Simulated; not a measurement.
# KF6Sb, r2SCAN: a self-consistent calculation at fixed positions

Program: an electronic-structure code (development build), plane waves with its own PAW datasets. The cell is a known structure type with other elements put in, at an estimated volume. It was generated, and needn't be a real material. It carries a charge of +1 e.

## Input

Lengths are in Å, energies in eV and positions fractional. Keys for the starting density, mixing and convergence are left out.

```yaml
crystal:
  lattice:
    - [0.0, 4.07056, 4.07056]
    - [4.07056, 0.0, 4.07056]
    - [4.07056, 4.07056, 0.0]
  atoms:
    - { symbol: K, position: [0.5, 0.5, 0.5], spin: 0.125 }
    - { symbol: F, position: [0.7971, 0.2029, 0.2029], spin: 0.125 }
    - { symbol: F, position: [0.2029, 0.7971, 0.2029], spin: 0.125 }
    - { symbol: F, position: [0.2029, 0.7971, 0.7971], spin: 0.125 }
    - { symbol: F, position: [0.7971, 0.2029, 0.7971], spin: 0.125 }
    - { symbol: F, position: [0.2029, 0.2029, 0.7971], spin: 0.125 }
    - { symbol: F, position: [0.7971, 0.7971, 0.2029], spin: 0.125 }
    - { symbol: Sb, position: [0.0, 0.0, 0.0], spin: 0.125 }
kpoints:
  mp_grid: { grid: [4, 4, 4], shift: [0.0, 0.0, 0.0] }
magnetization:
  spin_polarized: true
scf:
  occupations: { method: fermi_dirac, width: 0.0915 }
hamiltonian:
  pseudopotentials: { kind: paw }
  xc: r2scan
basis:
  ecutwfc: 500
total_charge: 1.0
```

## Result

- Free energy: -12895.1842 eV per cell, -1611.8980 eV per atom (its zero depends on the PAW datasets)
- Energy extrapolated to zero smearing: -12895.0808 eV per cell
- Valence electrons: 65
- k-points at the start of the run: 8
- Spin: collinear
- Total spin moment of the cell: about 1.0 μB

Electrons near each atom are the smooth valence density's integral over a sphere (radii in Å: K 1.40, F 0.96, Sb 1.40). The spheres may overlap, only waves up to 11 Å⁻¹ are summed, and the values aren't ionic charges. The spin moments are the program's own, from other spheres that don't overlap.

| Atom | Electrons | Spin moment, μB |
|---|---|---|
| K 1 | 7.92 | 0.00 |
| F 2 | 6.92 | 0.14 |
| F 3 | 6.92 | 0.14 |
| F 4 | 6.92 | 0.14 |
| F 5 | 6.92 | 0.14 |
| F 6 | 6.92 | 0.14 |
| F 7 | 6.92 | 0.14 |
| Sb 8 | 19.02 | 0.00 |

Long-wave Fourier components of the smooth valence density, as the integral over the cell of the density times exp(-iG·r), in electrons:

| h k l | d, Å | Re | Im |
|---|---|---|---|
| 0 0 1 | 4.700 | 15.6 | 0.00 |
| 0 1 0 | 4.700 | 15.6 | 0.00 |
| 1 0 0 | 4.700 | 15.6 | 0.00 |
| 1 1 1 | 4.700 | 15.6 | 0.00 |
| 0 1 1 | 4.071 | 31.2 | 0.00 |
| 1 0 1 | 4.071 | 31.2 | 0.00 |
| 1 1 0 | 4.071 | 31.2 | 0.00 |
| 0 1 -1 | 2.878 | 6.33 | 0.00 |
| 1 0 -1 | 2.878 | 6.33 | 0.00 |
| 1 1 2 | 2.878 | 6.33 | 0.00 |
| 1 2 1 | 2.878 | 6.33 | 0.00 |
| 1 -1 0 | 2.878 | 6.33 | 0.00 |
| 2 1 1 | 2.878 | 6.33 | 0.00 |
| 0 1 2 | 2.455 | 1.52 | 0.00 |

This state isn't known to be the ground state.
